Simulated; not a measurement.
# Ag4S4C4N4, a composed functional: a self-consistent calculation at fixed positions

Program: an electronic-structure code (development build), plane waves with its own PAW datasets. The cell is strained, with displaced atoms. It was generated, and needn't be a real material.

## Input

Lengths are in Å, energies in eV and positions fractional. Keys for the starting density, mixing and convergence are left out.

```yaml
crystal:
  lattice:
    - [4.489426, 4.078541, -0.001395]
    - [4.49009, -4.07927, 0.003224]
    - [0.546504, 0.004685, -8.354627]
  atoms:
    - { symbol: Ag, position: [0.462342, 0.762082, 0.908433] }
    - { symbol: Ag, position: [0.236956, 0.546491, 0.590149] }
    - { symbol: Ag, position: [0.546152, 0.24673, 0.093373] }
    - { symbol: Ag, position: [0.7525, 0.461111, 0.40268] }
    - { symbol: S, position: [0.710241, 0.768162, 0.18874] }
    - { symbol: S, position: [0.230874, 0.295127, 0.310533] }
    - { symbol: S, position: [0.299995, 0.235635, 0.802848] }
    - { symbol: S, position: [0.766155, 0.712884, 0.68875] }
    - { symbol: C, position: [0.947562, 0.756252, 0.103594] }
    - { symbol: C, position: [0.247424, 0.041245, 0.400324] }
    - { symbol: C, position: [0.051049, 0.251188, 0.894151] }
    - { symbol: C, position: [0.747289, 0.961074, 0.606251] }
    - { symbol: "N", position: [0.146727, 0.742592, 0.035969] }
    - { symbol: "N", position: [0.261274, 0.85259, 0.454886] }
    - { symbol: "N", position: [0.852221, 0.265391, 0.95065] }
    - { symbol: "N", position: [0.747512, 0.148403, 0.54341] }
kpoints:
  mp_grid: { grid: [3, 3, 2], shift: [0.0, 0.0, 0.0] }
magnetization:
  spin_polarized: false
scf:
  occupations: { method: fermi_dirac }
  lower_state_search: "off"
hamiltonian:
  pseudopotentials: { kind: paw }
  xc: { exchange: r2scan, correlation: pbesol }
basis:
  ecutwfc: 500
```

## Result

- Free energy: -36632.4384 eV per cell, -2289.5274 eV per atom (its zero depends on the PAW datasets)
- Energy extrapolated to zero smearing: -36632.4384 eV per cell
- Valence electrons: 136
- k-points at the start of the run: 10
- Spin: not polarised

Electrons near each atom are the smooth valence density's integral over a sphere (radii in Å: Ag 1.40, S 1.32, C 1.06, N 1.02). The spheres may overlap, only waves up to 11 Å⁻¹ are summed, and the values aren't ionic charges.

| Atom | Electrons |
|---|---|
| Ag 1 | 17.94 |
| Ag 2 | 17.95 |
| Ag 3 | 17.92 |
| Ag 4 | 17.93 |
| S 5 | 5.82 |
| S 6 | 5.60 |
| S 7 | 5.64 |
| S 8 | 5.71 |
| C 9 | 4.48 |
| C 10 | 4.63 |
| C 11 | 4.45 |
| C 12 | 4.65 |
| N 13 | 5.04 |
| N 14 | 5.25 |
| N 15 | 5.11 |
| N 16 | 5.20 |

Long-wave Fourier components of the smooth valence density, as its integral over the cell times exp(-iG·r), in electrons:

| h k l | d, Å | Re | Im |
|---|---|---|---|
| 0 0 1 | 8.355 | -0.09 | -0.23 |
| 0 1 0 | 6.033 | -21.0 | 0.73 |
| 1 0 0 | 6.032 | -21.0 | 1.06 |
| 1 0 1 | 4.997 | -2.83 | 1.73 |
| 0 1 1 | 4.994 | 2.81 | 0.94 |
| 0 1 -1 | 4.794 | 32.5 | -1.43 |
| 1 0 -1 | 4.790 | -33.4 | 0.76 |
| 1 1 0 | 4.480 | 6.89 | -0.11 |
| 0 0 2 | 4.177 | 29.3 | 0.67 |
| 1 -1 0 | 4.079 | -14.6 | -0.39 |
| 1 1 1 | 4.060 | -0.72 | -1.61 |
| 1 1 -1 | 3.845 | 0.14 | 0.55 |
| 1 -1 1 | 3.667 | -33.6 | -1.19 |
| 1 -1 -1 | 3.664 | 33.9 | 0.67 |

This state isn't known to be the ground state.
